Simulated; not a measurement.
# SrRh, PBE with spin-orbit coupling: a self-consistent calculation at fixed positions

Program: an electronic-structure code (development build), plane waves with its own PAW datasets. The cell is a known structure type with other elements put in, at an estimated volume. It was generated, and needn't be a real material.

## Input

Lengths are in Å, energies in eV and positions fractional. Keys for the starting density, mixing and convergence are left out.

```yaml
crystal:
  lattice:
    - [0.0, 2.732353, 2.732353]
    - [2.732353, 0.0, 2.732353]
    - [2.732353, 2.732353, 0.0]
  atoms:
    - { symbol: Sr, position: [0.0, 0.0, 0.0] }
    - { symbol: Rh, position: [0.5, 0.5, 0.5] }
kpoints:
  mp_grid: { grid: [6, 6, 6], shift: [0.0, 0.0, 0.0] }
magnetization:
  noncollinear: true
  spin_orbit: true
scf:
  occupations: { method: fermi_dirac }
hamiltonian:
  pseudopotentials: { kind: paw_fr }
  xc: pbe
basis:
  ecutwfc: 420
```

## Result

- Free energy: -9948.1742 eV per cell, -4974.0871 eV per atom (its zero depends on the PAW datasets)
- Energy extrapolated to zero smearing: -9948.1521 eV per cell
- Valence electrons: 27
- k-points at the start of the run: 16
- Spin: spinor wavefunctions, with every site's spin moment under 0.01 μB

Electrons near each atom are the smooth valence density's integral over a sphere (radii in Å: Sr 1.40, Rh 1.40). The spheres may overlap, only waves up to 11 Å⁻¹ are summed, and the values aren't ionic charges.

| Atom | Electrons |
|---|---|
| Sr 1 | 8.46 |
| Rh 2 | 16.39 |

Long-wave Fourier components of the smooth valence density, as its integral over the cell times exp(-iG·r), in electrons:

| h k l | d, Å | Re | Im |
|---|---|---|---|
| 1 1 1 | 3.155 | -6.32 | 0.00 |
| 0 0 1 | 3.155 | -6.32 | 0.00 |
| 0 1 0 | 3.155 | -6.32 | 0.00 |
| 1 0 0 | 3.155 | -6.32 | 0.00 |
| 0 1 1 | 2.732 | 14.0 | 0.00 |
| 1 0 1 | 2.732 | 14.0 | 0.00 |
| 1 1 0 | 2.732 | 14.0 | 0.00 |
| 1 2 1 | 1.932 | 8.47 | 0.00 |
| 2 1 1 | 1.932 | 8.47 | 0.00 |
| 0 1 -1 | 1.932 | 8.47 | 0.00 |
| 1 0 -1 | 1.932 | 8.47 | 0.00 |
| 1 1 2 | 1.932 | 8.47 | 0.00 |
| 1 -1 0 | 1.932 | 8.47 | 0.00 |
| 1 2 2 | 1.648 | -3.51 | 0.00 |

This state isn't known to be the ground state.
